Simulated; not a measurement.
# Ru2PrSi2, PBE: a self-consistent calculation at fixed positions

Program: an electronic-structure code (development build), plane waves with its own PAW datasets. The cell is a known structure type with other elements put in, at an estimated volume. It was generated, and needn't be a real material.

## Input

Lengths are in Å, energies in eV and positions fractional. Keys for the starting density, mixing and convergence are left out.

```yaml
crystal:
  lattice:
    - [0.0, 4.253987, 0.0]
    - [4.253987, 0.0, 0.0]
    - [2.126993, 2.126993, -5.000406]
  atoms:
    - { symbol: Ru, position: [0.75, 0.25, 0.5] }
    - { symbol: Ru, position: [0.25, 0.75, 0.5] }
    - { symbol: Pr, position: [0.0, 0.0, 0.0] }
    - { symbol: Si, position: [0.375, 0.375, 0.25] }
    - { symbol: Si, position: [0.625, 0.625, 0.75] }
kpoints:
  mp_grid: { grid: [5, 5, 4], shift: [0.5, 0.5, 0.5] }
magnetization:
  spin_polarized: false
scf:
  occupations: { method: gaussian, width: 0.0929 }
  lower_state_search: "off"
hamiltonian:
  pseudopotentials: { kind: paw }
  xc: pbe
basis:
  ecutwfc: 420
```

## Result

- Free energy: -19967.0232 eV per cell, -3993.4046 eV per atom (its zero depends on the PAW datasets)
- Energy extrapolated to zero smearing: -19966.9897 eV per cell
- Valence electrons: 53
- k-points at the start of the run: 30
- Spin: not polarised

Electrons near each atom are the smooth valence density's integral over a sphere (radii in Å: Ru 1.40, Pr 1.40, Si 1.40). The spheres may overlap, only waves up to 11 Å⁻¹ are summed, and the values aren't ionic charges.

| Atom | Electrons |
|---|---|
| Ru 1 | 15.23 |
| Ru 2 | 15.23 |
| Pr 3 | 10.35 |
| Si 4 | 3.71 |
| Si 5 | 3.71 |

Long-wave Fourier components of the smooth valence density, as its integral over the cell times exp(-iG·r), in electrons:

| h k l | d, Å | Re | Im |
|---|---|---|---|
| 0 0 1 | 5.000 | -17.2 | 0.00 |
| 0 1 0 | 3.915 | 4.93 | 0.00 |
| 0 1 1 | 3.915 | 4.93 | 0.00 |
| 1 0 0 | 3.915 | 4.93 | 0.00 |
| 1 0 1 | 3.915 | 4.93 | 0.00 |
| 1 1 1 | 3.008 | -11.7 | 0.00 |
| 1 -1 0 | 3.008 | -11.7 | 0.00 |
| 0 1 2 | 2.624 | 5.43 | 0.00 |
| 0 1 -1 | 2.624 | 5.43 | 0.00 |
| 1 0 2 | 2.624 | 5.43 | 0.00 |
| 1 0 -1 | 2.624 | 5.43 | 0.00 |
| 1 1 0 | 2.578 | 20.7 | 0.00 |
| 1 1 2 | 2.578 | 20.7 | 0.00 |
| 1 -1 1 | 2.578 | 20.7 | 0.00 |

This state isn't known to be the ground state.
